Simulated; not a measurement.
# Bi4Fe4O12, PBE +U: a self-consistent calculation at fixed positions

Program: an electronic-structure code (development build), plane waves with its own PAW datasets. The cell matches entry 7233675 of the Crystallography Open Database, at 0.978 times its volume per atom.

## Input

Lengths are in Å, energies in eV and positions fractional. Keys for the starting density, mixing and convergence are left out.

```yaml
crystal:
  lattice:
    - [5.53993208, 3.19849506, 9.18216082]
    - [-2.76996604, 1.59924753, 4.59108041]
    - [0.0, -3.19848514, 4.59108041]
  atoms:
    - { symbol: Bi, position: [0.0, 0.0, 0.0] }
    - { symbol: Bi, position: [0.5, 0.0, 0.0] }
    - { symbol: Bi, position: [0.25, 0.5, 0.5] }
    - { symbol: Bi, position: [0.75, 0.5, 0.5] }
    - { symbol: Fe, position: [0.110545, 0.22109, 0.22109] }
    - { symbol: Fe, position: [0.610545, 0.22109, 0.22109] }
    - { symbol: Fe, position: [0.360545, 0.72109, 0.72109] }
    - { symbol: Fe, position: [0.860545, 0.72109, 0.72109] }
    - { symbol: O, position: [0.19915, 0.52383, 0.93489] }
    - { symbol: O, position: [0.69915, 0.52383, 0.93489] }
    - { symbol: O, position: [0.467445, 0.3983, 0.52383] }
    - { symbol: O, position: [0.967445, 0.3983, 0.52383] }
    - { symbol: O, position: [0.261915, 0.93489, 0.3983] }
    - { symbol: O, position: [0.761915, 0.93489, 0.3983] }
    - { symbol: O, position: [0.217445, 0.02383, 0.8983] }
    - { symbol: O, position: [0.717445, 0.02383, 0.8983] }
    - { symbol: O, position: [0.011915, 0.8983, 0.43489] }
    - { symbol: O, position: [0.511915, 0.8983, 0.43489] }
    - { symbol: O, position: [0.44915, 0.43489, 0.02383] }
    - { symbol: O, position: [0.94915, 0.43489, 0.02383] }
kpoints:
  mp_grid: { grid: [2, 4, 4], shift: [0.5, 0.0, 0.0] }
magnetization:
  spin_polarized: true
scf:
  occupations: { method: fermi_dirac }
hamiltonian:
  pseudopotentials: { kind: paw }
  xc: pbe
  hubbard:
    projectors: all-electron-ortho-atomic
    sites: [{ species: Fe, l: d, u_eff: 1.47 }]
basis:
  ecutwfc: 420
```

## Result

- Free energy: -74308.9856 eV per cell, -3715.4493 eV per atom (its zero depends on the PAW datasets)
- Energy extrapolated to zero smearing: -74308.9849 eV per cell
- Valence electrons: 196
- k-points at the start of the run: 16 (the crystal's symmetry wasn't imposed)
- Spin: collinear
- Total spin moment of the cell: about 0.0 μB

Electrons near each atom are the smooth valence density's integral over a sphere (radii in Å: Bi 1.40, Fe 1.40, O 0.95). The spheres may overlap, only waves up to 11 Å⁻¹ are summed, and the values aren't ionic charges. The spin moments are the program's own, from other spheres that don't overlap.

| Atom | Electrons | Spin moment, μB |
|---|---|---|
| Bi 1 | 12.68 | 0.00 |
| Bi 2 | 12.68 | 0.00 |
| Bi 3 | 12.68 | 0.00 |
| Bi 4 | 12.68 | 0.00 |
| Fe 5 | 16.01 | 3.60 |
| Fe 6 | 16.01 | 3.60 |
| Fe 7 | 16.01 | -3.60 |
| Fe 8 | 16.01 | -3.60 |
| O 9 | 5.70 | 0.06 |
| O 10 | 5.70 | 0.06 |
| O 11 | 5.70 | 0.06 |
| O 12 | 5.70 | 0.06 |
| O 13 | 5.70 | 0.06 |
| O 14 | 5.70 | 0.06 |
| O 15 | 5.70 | -0.06 |
| O 16 | 5.70 | -0.06 |
| O 17 | 5.70 | -0.06 |
| O 18 | 5.70 | -0.06 |
| O 19 | 5.70 | -0.06 |
| O 20 | 5.70 | -0.06 |

Long-wave Fourier components of the smooth valence density, as its integral over the cell times exp(-iG·r), in electrons:

| h k l | d, Å | Re | Im |
|---|---|---|---|
| 2 1 0 | 3.937 | -19.9 | -31.3 |
| 0 1 1 | 3.937 | -19.9 | -31.3 |
| 2 0 1 | 3.937 | -19.9 | -31.3 |
| 2 1 2 | 2.797 | 52.6 | 16.6 |
| 2 2 1 | 2.797 | 52.6 | 16.6 |
| 4 1 1 | 2.797 | 52.6 | 16.6 |
| 0 1 -1 | 2.770 | 52.5 | 0.00 |
| 2 0 -1 | 2.770 | 52.5 | 0.00 |
| 2 -1 0 | 2.770 | 52.5 | 0.00 |
| 2 2 0 | 2.372 | -17.2 | 13.5 |
| 4 1 0 | 2.372 | 17.2 | -13.5 |
| 2 0 2 | 2.372 | 17.2 | -13.5 |
| 0 1 2 | 2.372 | -17.2 | 13.5 |
| 0 2 1 | 2.372 | 17.2 | -13.5 |

This state isn't known to be the ground state.
